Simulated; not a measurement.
# Li4Co4As6, PBE: a self-consistent calculation at fixed positions

Program: an electronic-structure code (development build), plane waves with its own PAW datasets. The cell is a known structure type with other elements put in, then strained and with its atoms displaced. It was generated, and needn't be a real material.

## Input

Lengths are in Å, energies in eV and positions fractional. Keys for the starting density, mixing and convergence are left out.

```yaml
crystal:
  lattice:
    - [0.142158, 3.959225, -0.018011]
    - [7.037206, -1.710945, 0.071474]
    - [-0.830083, 1.988801, -8.682734]
  atoms:
    - { symbol: Li, position: [0.257638, 0.896575, 0.346372] }
    - { symbol: Li, position: [0.739285, 0.152085, 0.689347] }
    - { symbol: Li, position: [0.398809, 0.749276, 0.943011] }
    - { symbol: Li, position: [0.564026, 0.217236, 0.026084] }
    - { symbol: Co, position: [0.007719, 0.777405, 0.686243] }
    - { symbol: Co, position: [0.954734, 0.257863, 0.30308] }
    - { symbol: Co, position: [0.451007, 0.45931, 0.649524] }
    - { symbol: Co, position: [0.573086, 0.5345, 0.381927] }
    - { symbol: As, position: [0.046767, 0.059909, 0.877976] }
    - { symbol: As, position: [0.876021, 0.99241, 0.124459] }
    - { symbol: As, position: [0.185992, 0.488392, 0.186267] }
    - { symbol: As, position: [0.863585, 0.499742, 0.798096] }
    - { symbol: As, position: [0.396306, 0.222581, 0.460378] }
    - { symbol: As, position: [0.611575, 0.799872, 0.532686] }
kpoints:
  mp_grid: { grid: [5, 3, 2], shift: [0.0, 0.0, 0.0] }
magnetization:
  spin_polarized: false
scf:
  occupations: { method: fermi_dirac }
  lower_state_search: "off"
hamiltonian:
  pseudopotentials: { kind: paw }
  xc: pbe
basis:
  ecutwfc: 420
```

## Result

- Free energy: -50462.3737 eV per cell, -3604.4553 eV per atom (its zero depends on the PAW datasets)
- Energy extrapolated to zero smearing: -50462.2001 eV per cell
- Valence electrons: 170
- k-points at the start of the run: 16
- Spin: not polarised

Electrons near each atom are the smooth valence density's integral over a sphere (radii in Å: Li 1.40, Co 1.39, As 1.40). The spheres may overlap, only waves up to 11 Å⁻¹ are summed, and the values aren't ionic charges.

| Atom | Electrons |
|---|---|
| Li 1 | 2.71 |
| Li 2 | 2.78 |
| Li 3 | 2.52 |
| Li 4 | 2.83 |
| Co 5 | 16.71 |
| Co 6 | 17.10 |
| Co 7 | 16.83 |
| Co 8 | 16.78 |
| As 9 | 14.21 |
| As 10 | 14.18 |
| As 11 | 14.26 |
| As 12 | 14.17 |
| As 13 | 14.30 |
| As 14 | 14.28 |

Long-wave Fourier components of the smooth valence density, as its integral over the cell times exp(-iG·r), in electrons:

| h k l | d, Å | Re | Im |
|---|---|---|---|
| 0 0 1 | 8.665 | -28.3 | 2.29 |
| 0 1 0 | 7.049 | -19.4 | -7.26 |
| 0 1 -1 | 5.797 | 45.4 | -4.31 |
| 0 1 1 | 5.190 | -3.12 | -4.30 |
| 0 0 2 | 4.333 | -19.5 | -0.40 |
| 0 1 -2 | 3.891 | 1.90 | 5.55 |
| 1 0 0 | 3.803 | 11.0 | 8.12 |
| 1 0 1 | 3.769 | 34.5 | 1.22 |
| 1 -1 1 | 3.679 | 20.2 | 15.5 |
| 1 -1 0 | 3.620 | 36.8 | 7.21 |
| 0 2 0 | 3.525 | 15.6 | 3.92 |
| 0 1 2 | 3.519 | 43.7 | 1.78 |
| 0 2 -1 | 3.401 | 32.8 | -9.68 |
| 1 0 -1 | 3.252 | 39.9 | -4.27 |

This state isn't known to be the ground state.
